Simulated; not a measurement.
# Cr2Cl6, r2SCAN with spin-orbit coupling: a self-consistent calculation at fixed positions

Program: an electronic-structure code (development build), plane waves with its own PAW datasets. The cell is a known structure type with other elements put in, at an estimated volume. It was generated, and needn't be a real material.

## Input

Lengths are in Å, energies in eV and positions fractional. Keys for the starting density, mixing and convergence are left out.

```yaml
crystal:
  lattice:
    - [3.034532, 5.255958, 0.0]
    - [-3.034532, 5.255958, 0.0]
    - [-3.034532, 1.751983, 5.834861]
  atoms:
    - { symbol: Cr, position: [0.3333, 0.3334, 0.9999], spin: 3, spin_axis: [-0.44585, 0.25741, 0.85729] }
    - { symbol: Cr, position: [0.6667, 0.6666, 0.0001], spin: 3, spin_axis: [-0.44585, 0.25741, 0.85729] }
    - { symbol: Cl, position: [0.078, 0.1773, 0.234] }
    - { symbol: Cl, position: [0.7447, 0.844, 0.234] }
    - { symbol: Cl, position: [0.4113, 0.5107, 0.234] }
    - { symbol: Cl, position: [0.922, 0.8227, 0.766] }
    - { symbol: Cl, position: [0.2553, 0.156, 0.766] }
    - { symbol: Cl, position: [0.5887, 0.4893, 0.766] }
kpoints:
  mp_grid: { grid: [4, 4, 3], shift: [0.0, 0.0, 0.0] }
magnetization:
  noncollinear: true
  spin_orbit: true
scf:
  occupations: { method: gaussian, width: 0.0993 }
hamiltonian:
  pseudopotentials: { kind: paw_fr }
  xc: r2scan
basis:
  ecutwfc: 500
```

## Result

- Free energy: -13274.0894 eV per cell, -1659.2612 eV per atom (its zero depends on the PAW datasets)
- Energy extrapolated to zero smearing: -13274.0894 eV per cell
- Valence electrons: 70
- k-points at the start of the run: 26
- Spin: spinor wavefunctions
- Total spin moment of the cell: about (-2.7, 1.5, 5.1) μB

Electrons near each atom are the smooth valence density's integral over a sphere (radii in Å: Cr 1.40, Cl 1.28). The spheres may overlap, only waves up to 11 Å⁻¹ are summed, and the values aren't ionic charges. The spin moments are the program's own, under a smooth weight round each atom that overlaps its neighbours', so an atom can show some of a neighbour's spin and they needn't add up to the total.

| Atom | Electrons | Spin moment (x, y, z), μB |
|---|---|---|
| Cr 1 | 13.00 | -1.22, 0.70, 2.34 |
| Cr 2 | 13.00 | -1.22, 0.70, 2.34 |
| Cl 3 | 6.21 | 0.00, 0.00, 0.00 |
| Cl 4 | 6.21 | 0.00, 0.00, 0.00 |
| Cl 5 | 6.21 | 0.00, 0.00, 0.00 |
| Cl 6 | 6.21 | 0.00, 0.00, 0.00 |
| Cl 7 | 6.21 | 0.00, 0.00, 0.00 |
| Cl 8 | 6.21 | 0.00, 0.00, 0.00 |

Long-wave Fourier components of the smooth valence density, as its integral over the cell times exp(-iG·r), in electrons:

| h k l | d, Å | Re | Im |
|---|---|---|---|
| 0 0 1 | 5.835 | 27.8 | 0.00 |
| 0 1 1 | 5.034 | -11.6 | 0.00 |
| 1 0 0 | 5.034 | -11.6 | 0.00 |
| 1 1 0 | 5.034 | -11.6 | 0.00 |
| 0 1 0 | 4.506 | -11.2 | 0.00 |
| 1 0 -1 | 4.506 | -11.2 | 0.00 |
| 1 1 1 | 4.506 | -11.2 | 0.00 |
| 1 1 -1 | 3.363 | -9.73 | 0.00 |
| 0 1 2 | 3.363 | -9.73 | 0.00 |
| 1 0 1 | 3.363 | -9.73 | 0.00 |
| 1 -1 -1 | 3.034 | 7.98 | 0.00 |
| 1 2 1 | 3.034 | 7.98 | 0.00 |
| 2 1 0 | 3.034 | 7.98 | 0.00 |
| 0 0 2 | 2.917 | -1.34 | 0.00 |

This state isn't known to be the ground state.
